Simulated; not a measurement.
# OMg2, PBE: a self-consistent calculation at fixed positions

Program: an electronic-structure code (development build), plane waves with its own PAW datasets. The cell is a known structure type with other elements put in, then strained and with its atoms displaced. It was generated, and needn't be a real material.

## Input

Lengths are in Å, energies in eV and positions fractional. Keys for the starting density, mixing and convergence are left out.

```yaml
crystal:
  lattice:
    - [0.033749, 3.023516, 3.009943]
    - [3.060366, -0.002503, 3.046195]
    - [3.028766, 3.028167, 0.029097]
  atoms:
    - { symbol: O, position: [0.024541, 0.038917, 0.990705] }
    - { symbol: Mg, position: [0.294932, 0.18939, 0.269423] }
    - { symbol: Mg, position: [0.768771, 0.734992, 0.737465] }
kpoints:
  mp_grid: { grid: [5, 5, 5], shift: [0.5, 0.5, 0.0] }
magnetization:
  spin_polarized: false
scf:
  occupations: { method: fermi_dirac }
  lower_state_search: "off"
hamiltonian:
  pseudopotentials: { kind: paw }
  xc: pbe
basis:
  ecutwfc: 420
```

## Result

- Free energy: -4414.5650 eV per cell, -1471.5217 eV per atom (its zero depends on the PAW datasets)
- Energy extrapolated to zero smearing: -4414.5525 eV per cell
- Valence electrons: 26
- k-points at the start of the run: 63
- Spin: not polarised

Electrons near each atom are the smooth valence density's integral over a sphere (radii in Å: O 0.95, Mg 1.40). The spheres may overlap, only waves up to 11 Å⁻¹ are summed, and the values aren't ionic charges.

| Atom | Electrons |
|---|---|
| O 1 | 5.44 |
| Mg 2 | 8.78 |
| Mg 3 | 8.77 |

Long-wave Fourier components of the smooth valence density, as its integral over the cell times exp(-iG·r), in electrons:

| h k l | d, Å | Re | Im |
|---|---|---|---|
| 0 1 0 | 3.517 | 6.82 | -0.66 |
| 1 1 1 | 3.514 | 5.17 | -1.60 |
| 0 0 1 | 3.469 | 3.31 | 0.31 |
| 1 0 0 | 3.462 | 3.56 | -0.50 |
| 0 1 1 | 3.027 | -9.31 | -3.90 |
| 1 0 1 | 3.027 | -9.00 | 2.63 |
| 1 1 0 | 3.013 | -9.89 | -2.32 |
| 1 2 1 | 2.159 | 14.3 | 1.23 |
| 1 1 2 | 2.141 | 15.0 | -0.96 |
| 1 -1 0 | 2.140 | 13.8 | -4.68 |
| 0 1 -1 | 2.138 | 14.3 | 2.04 |
| 2 1 1 | 2.133 | 14.5 | -3.69 |
| 1 0 -1 | 2.113 | 14.8 | -2.78 |
| 0 2 1 | 1.836 | 0.47 | -1.95 |

This state isn't known to be the ground state.
